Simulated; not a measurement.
# TiI2O2, r2SCAN +U: a self-consistent calculation at fixed positions

Program: an electronic-structure code (development build), plane waves with its own PAW datasets. The cell is a known structure type with other elements put in, then strained and with its atoms displaced. It was generated, and needn't be a real material.

## Input

Lengths are in Å, energies in eV and positions fractional. Keys for the starting density, mixing and convergence are left out.

```yaml
crystal:
  lattice:
    - [0.08815, 3.8201, 0.042539]
    - [3.898177, 0.084617, -0.001367]
    - [1.996195, 1.861785, -8.475757]
  atoms:
    - { symbol: Ti, position: [0.988003, 0.000825, 0.999507], spin: 1.0 }
    - { symbol: I, position: [0.155453, 0.168434, 0.670517] }
    - { symbol: I, position: [0.830175, 0.847706, 0.32693] }
    - { symbol: O, position: [0.514888, 0.001633, 0.99766] }
    - { symbol: O, position: [0.022139, 0.522097, 0.000842] }
kpoints:
  mp_grid: { grid: [5, 5, 2], shift: [0.5, 0.0, 0.0] }
magnetization:
  spin_polarized: true
scf:
  occupations: { method: fermi_dirac, width: 0.0111 }
hamiltonian:
  pseudopotentials: { kind: paw }
  xc: r2scan
  hubbard:
    projectors: all-electron-ortho-atomic
    sites: [{ species: Ti, l: d, u_eff: 2.56 }]
basis:
  ecutwfc: 500
```

## Result

- Free energy: -18696.9400 eV per cell, -3739.3880 eV per atom (its zero depends on the PAW datasets)
- Energy extrapolated to zero smearing: -18696.9395 eV per cell
- Valence electrons: 58
- k-points at the start of the run: 26
- Spin: collinear
- Total spin moment of the cell: about -0.7 μB

Electrons near each atom are the smooth valence density's integral over a sphere (radii in Å: Ti 1.40, I 1.40, O 0.95). The spheres may overlap, only waves up to 11 Å⁻¹ are summed, and the values aren't ionic charges. The spin moments are the program's own, from other spheres that don't overlap.

| Atom | Electrons | Spin moment, μB |
|---|---|---|
| Ti 1 | 11.64 | 0.09 |
| I 2 | 14.98 | 0.25 |
| I 3 | 14.98 | -0.29 |
| O 4 | 5.67 | -0.29 |
| O 5 | 5.61 | -0.42 |

Eigenvalues of the Hubbard occupation matrices (spin up; spin down):

- Ti 1 3d: 0.17 0.18 0.25 0.30 0.31; 0.14 0.15 0.16 0.28 0.29

Long-wave Fourier components of the smooth valence density, as its integral over the cell times exp(-iG·r), in electrons:

| h k l | d, Å | Re | Im |
|---|---|---|---|
| 0 0 1 | 8.495 | 7.80 | -0.03 |
| 0 0 2 | 4.247 | 5.14 | -0.07 |
| 0 1 1 | 3.798 | 20.1 | 0.25 |
| 0 1 0 | 3.796 | 21.1 | -0.01 |
| 1 0 0 | 3.741 | 20.5 | 0.98 |
| 1 0 1 | 3.707 | 20.0 | 0.98 |
| 0 1 2 | 3.212 | -13.7 | 1.55 |
| 0 1 -1 | 3.207 | -13.6 | 1.71 |
| 1 0 -1 | 3.197 | -13.8 | -0.34 |
| 1 0 2 | 3.133 | -13.7 | -1.04 |
| 0 0 3 | 2.832 | 34.3 | 0.64 |
| 1 1 1 | 2.789 | 17.2 | 2.16 |
| 1 -1 0 | 2.667 | 16.2 | 2.59 |
| 1 1 0 | 2.662 | -9.58 | 2.09 |

This state isn't known to be the ground state.
